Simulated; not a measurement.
# Ti2Lu2Ag2, PBE +U with spin-orbit coupling: a self-consistent calculation at fixed positions

Program: an electronic-structure code (development build), plane waves with its own PAW datasets. The cell is a known structure type with other elements put in, at an estimated volume. It was generated, and needn't be a real material.

## Input

Lengths are in Å, energies in eV and positions fractional. Keys for the starting density, mixing and convergence are left out.

```yaml
crystal:
  lattice:
    - [4.398891, 0.0, 0.0]
    - [-2.199446, 3.809554, 0.0]
    - [0.0, 0.0, 6.863599]
  atoms:
    - { symbol: Ti, position: [0.3333, 0.6667, 0.279], spin: 1, spin_axis: [-0.37105, 0.10762, 0.92236] }
    - { symbol: Ti, position: [0.6666, 0.3333, 0.779], spin: 1, spin_axis: [-0.37105, 0.10762, 0.92236] }
    - { symbol: Lu, position: [0.0, 0.0, 0.0] }
    - { symbol: Lu, position: [0.0, 0.0, 0.5] }
    - { symbol: Ag, position: [0.3333, 0.6667, 0.685] }
    - { symbol: Ag, position: [0.6666, 0.3333, 0.185] }
kpoints:
  mp_grid: { grid: [5, 5, 3], shift: [0.0, 0.0, 0.0] }
magnetization:
  noncollinear: true
  spin_orbit: true
scf:
  occupations: { method: cold, width: 0.0172 }
hamiltonian:
  pseudopotentials: { kind: paw_fr }
  xc: pbe
  hubbard:
    projectors: all-electron-ortho-atomic
    sites: [{ species: Ti, l: d, u_eff: 5.61 }]
basis:
  ecutwfc: 420
```

## Result

- Free energy: -49674.5340 eV per cell, -8279.0890 eV per atom (its zero depends on the PAW datasets)
- Energy extrapolated to zero smearing: -49674.5341 eV per cell
- Valence electrons: 112
- k-points at the start of the run: 75
- Spin: spinor wavefunctions
- Total spin moment of the cell: about (-0.1, 0.1, 0.0) μB

Electrons near each atom are the smooth valence density's integral over a sphere (radii in Å: Ti 1.40, Lu 1.40, Ag 1.40). The spheres may overlap, only waves up to 11 Å⁻¹ are summed, and the values aren't ionic charges. The spin moments are the program's own, under a smooth weight round each atom that overlaps its neighbours', so an atom can show some of a neighbour's spin and they needn't add up to the total.

| Atom | Electrons | Spin moment (x, y, z), μB |
|---|---|---|
| Ti 1 | 10.94 | -1.31, 0.61, -0.27 |
| Ti 2 | 10.93 | 1.28, -0.59, 0.27 |
| Lu 3 | 23.09 | 0.10, -0.04, 0.02 |
| Lu 4 | 23.09 | -0.12, 0.05, -0.02 |
| Ag 5 | 18.47 | 0.00, 0.00, 0.00 |
| Ag 6 | 18.47 | -0.01, 0.01, 0.00 |

Eigenvalues of the Hubbard occupation matrices (spin and orbital together):

- Ti 1 3d: 0.05 0.05 0.08 0.09 0.09 0.11 0.11 0.26 0.91 0.91
- Ti 2 3d: 0.05 0.05 0.09 0.09 0.09 0.11 0.11 0.22 0.91 0.91

Long-wave Fourier components of the smooth valence density, as its integral over the cell times exp(-iG·r), in electrons:

| h k l | d, Å | Re | Im |
|---|---|---|---|
| 0 1 0 | 3.810 | 15.7 | 0.01 |
| 1 -1 0 | 3.810 | 15.7 | 0.00 |
| 1 0 0 | 3.810 | 15.7 | -0.01 |
| 0 0 2 | 3.432 | 3.11 | -14.3 |
| 0 1 1 | 3.331 | -8.15 | -11.8 |
| 0 1 -1 | 3.331 | 8.14 | -11.8 |
| 1 -1 1 | 3.331 | -8.14 | -11.8 |
| 1 -1 -1 | 3.331 | 8.14 | -11.8 |
| 1 0 1 | 3.331 | 8.13 | 11.8 |
| 1 0 -1 | 3.331 | -8.15 | 11.8 |
| 0 1 2 | 2.550 | 44.2 | 5.73 |
| 0 1 -2 | 2.550 | 44.2 | -5.74 |
| 1 -1 2 | 2.550 | 44.2 | 5.74 |
| 1 -1 -2 | 2.550 | 44.2 | -5.74 |

This state isn't known to be the ground state.
